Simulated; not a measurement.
# O8Be6Sr2, PBE: a self-consistent calculation at fixed positions

Program: an electronic-structure code (development build), plane waves with its own PAW datasets. The cell is strained, with displaced atoms. It was generated, and needn't be a real material.

## Input

Lengths are in Å, energies in eV and positions fractional. Keys for the starting density, mixing and convergence are left out.

```yaml
crystal:
  lattice:
    - [4.63447, -0.018792, 0.017863]
    - [-2.33351, 3.997268, 0.015592]
    - [0.034707, 0.05502, 8.896477]
  atoms:
    - { symbol: O, position: [0.685575, 0.318619, 0.242825] }
    - { symbol: O, position: [0.325609, 0.66157, 0.744691] }
    - { symbol: Be, position: [0.993914, 0.990075, 0.002685] }
    - { symbol: Be, position: [0.986301, 0.985569, 0.499051] }
    - { symbol: O, position: [0.687067, 0.015375, 0.996368] }
    - { symbol: O, position: [0.326224, 0.327152, 0.498196] }
    - { symbol: O, position: [0.002584, 0.644325, 0.999461] }
    - { symbol: O, position: [0.65301, 0.980853, 0.5073] }
    - { symbol: O, position: [0.307036, 0.315902, 0.004147] }
    - { symbol: O, position: [0.001109, 0.691156, 0.500673] }
    - { symbol: Sr, position: [0.327268, 0.665311, 0.252296] }
    - { symbol: Sr, position: [0.652967, 0.32999, 0.754071] }
    - { symbol: Be, position: [0.314888, 0.658998, 0.572373] }
    - { symbol: Be, position: [0.324637, 0.667672, 0.929037] }
    - { symbol: Be, position: [0.642268, 0.319012, 0.075474] }
    - { symbol: Be, position: [0.663336, 0.362894, 0.434516] }
kpoints:
  mp_grid: { grid: [5, 5, 2], shift: [0.0, 0.0, 0.5] }
magnetization:
  spin_polarized: false
scf:
  occupations: { method: fermi_dirac }
  lower_state_search: "off"
hamiltonian:
  pseudopotentials: { kind: paw }
  xc: pbe
basis:
  ecutwfc: 420
```

## Result

- Free energy: -12207.5015 eV per cell, -762.9688 eV per atom (its zero depends on the PAW datasets)
- Energy extrapolated to zero smearing: -12207.5015 eV per cell
- Valence electrons: 80
- k-points at the start of the run: 25
- Spin: not polarised

Electrons near each atom are the smooth valence density's integral over a sphere (radii in Å: O 0.95, Be 1.31, Sr 1.40). The spheres may overlap, only waves up to 11 Å⁻¹ are summed, and the values aren't ionic charges.

| Atom | Electrons |
|---|---|
| O 1 | 5.80 |
| O 2 | 5.81 |
| Be 3 | 5.10 |
| Be 4 | 5.48 |
| O 5 | 5.88 |
| O 6 | 5.89 |
| O 7 | 5.87 |
| O 8 | 5.85 |
| O 9 | 5.89 |
| O 10 | 5.95 |
| Sr 11 | 8.08 |
| Sr 12 | 8.07 |
| Be 13 | 4.76 |
| Be 14 | 4.27 |
| Be 15 | 4.64 |
| Be 16 | 3.94 |

Long-wave Fourier components of the smooth valence density, as the integral over the cell of the density times exp(-iG·r), in electrons:

| h k l | d, Å | Re | Im |
|---|---|---|---|
| 0 0 1 | 8.896 | 0.15 | 0.23 |
| 0 0 2 | 4.448 | 13.1 | -0.88 |
| 1 -1 0 | 4.021 | -12.0 | 0.82 |
| 1 0 0 | 3.993 | -9.83 | -0.82 |
| 0 1 0 | 3.987 | -10.5 | -0.53 |
| 1 -1 1 | 3.665 | -1.17 | 1.30 |
| 1 -1 -1 | 3.663 | -1.92 | -0.24 |
| 1 0 1 | 3.660 | 1.56 | -0.23 |
| 0 1 1 | 3.656 | -1.25 | -2.68 |
| 1 0 -1 | 3.625 | 1.18 | 1.60 |
| 0 1 -1 | 3.622 | -0.35 | -2.63 |
| 1 0 2 | 2.990 | 10.4 | 0.05 |
| 0 1 2 | 2.987 | 9.89 | 0.14 |
| 1 -1 2 | 2.984 | 11.0 | 0.37 |

This state isn't known to be the ground state.
